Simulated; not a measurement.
# W2Mg2, r2SCAN: a self-consistent calculation at fixed positions

Program: an electronic-structure code (development build), plane waves with its own PAW datasets. The cell is strained, with displaced atoms. It was generated, and needn't be a real material.

## Input

Lengths are in Å, energies in eV and positions fractional. Keys for the starting density, mixing and convergence are left out.

```yaml
crystal:
  lattice:
    - [4.802118, -0.041367, -0.061486]
    - [-0.050029, 5.803431, -0.006689]
    - [-0.035559, -0.006065, 5.131278]
  atoms:
    - { symbol: W, position: [0.042505, 0.129376, 0.286955] }
    - { symbol: W, position: [0.902544, 0.777193, 0.749139] }
    - { symbol: Mg, position: [0.538794, 0.695617, 0.246099] }
    - { symbol: Mg, position: [0.478467, 0.330604, 0.776724] }
kpoints:
  mp_grid: { grid: [4, 3, 4], shift: [0.5, 0.0, 0.0] }
magnetization:
  spin_polarized: false
scf:
  occupations: { method: gaussian, width: 0.0218 }
  lower_state_search: "off"
hamiltonian:
  pseudopotentials: { kind: paw }
  xc: r2scan
basis:
  ecutwfc: 500
```

## Result

- Free energy: -24634.5780 eV per cell, -6158.6445 eV per atom (its zero depends on the PAW datasets)
- Energy extrapolated to zero smearing: -24634.5768 eV per cell
- Valence electrons: 48
- k-points at the start of the run: 24
- Spin: not polarised

Electrons near each atom are the smooth valence density's integral over a sphere (radii in Å: W 1.40, Mg 1.40). The spheres may overlap, only waves up to 11 Å⁻¹ are summed, and the values aren't ionic charges.

| Atom | Electrons |
|---|---|
| W 1 | 11.70 |
| W 2 | 11.75 |
| Mg 3 | 8.64 |
| Mg 4 | 8.58 |

Long-wave Fourier components of the smooth valence density, as its integral over the cell times exp(-iG·r), in electrons:

| h k l | d, Å | Re | Im |
|---|---|---|---|
| 0 1 0 | 5.803 | 2.76 | 3.66 |
| 0 0 1 | 5.130 | -0.99 | 0.19 |
| 1 0 0 | 4.801 | 2.46 | 4.26 |
| 0 1 -1 | 3.849 | -0.79 | 6.22 |
| 0 1 1 | 3.839 | -3.49 | -5.17 |
| 1 -1 0 | 3.731 | 22.8 | -1.46 |
| 1 1 0 | 3.668 | 3.97 | -0.30 |
| 1 0 -1 | 3.541 | 0.85 | 1.43 |
| 1 0 1 | 3.471 | -7.43 | -0.70 |
| 1 -1 -1 | 3.037 | -20.8 | -1.01 |
| 1 1 -1 | 3.008 | 25.6 | 6.83 |
| 1 -1 1 | 2.998 | 19.3 | -2.20 |
| 1 1 1 | 2.961 | -25.9 | -2.12 |
| 0 2 0 | 2.901 | -15.7 | -3.00 |

This state isn't known to be the ground state.
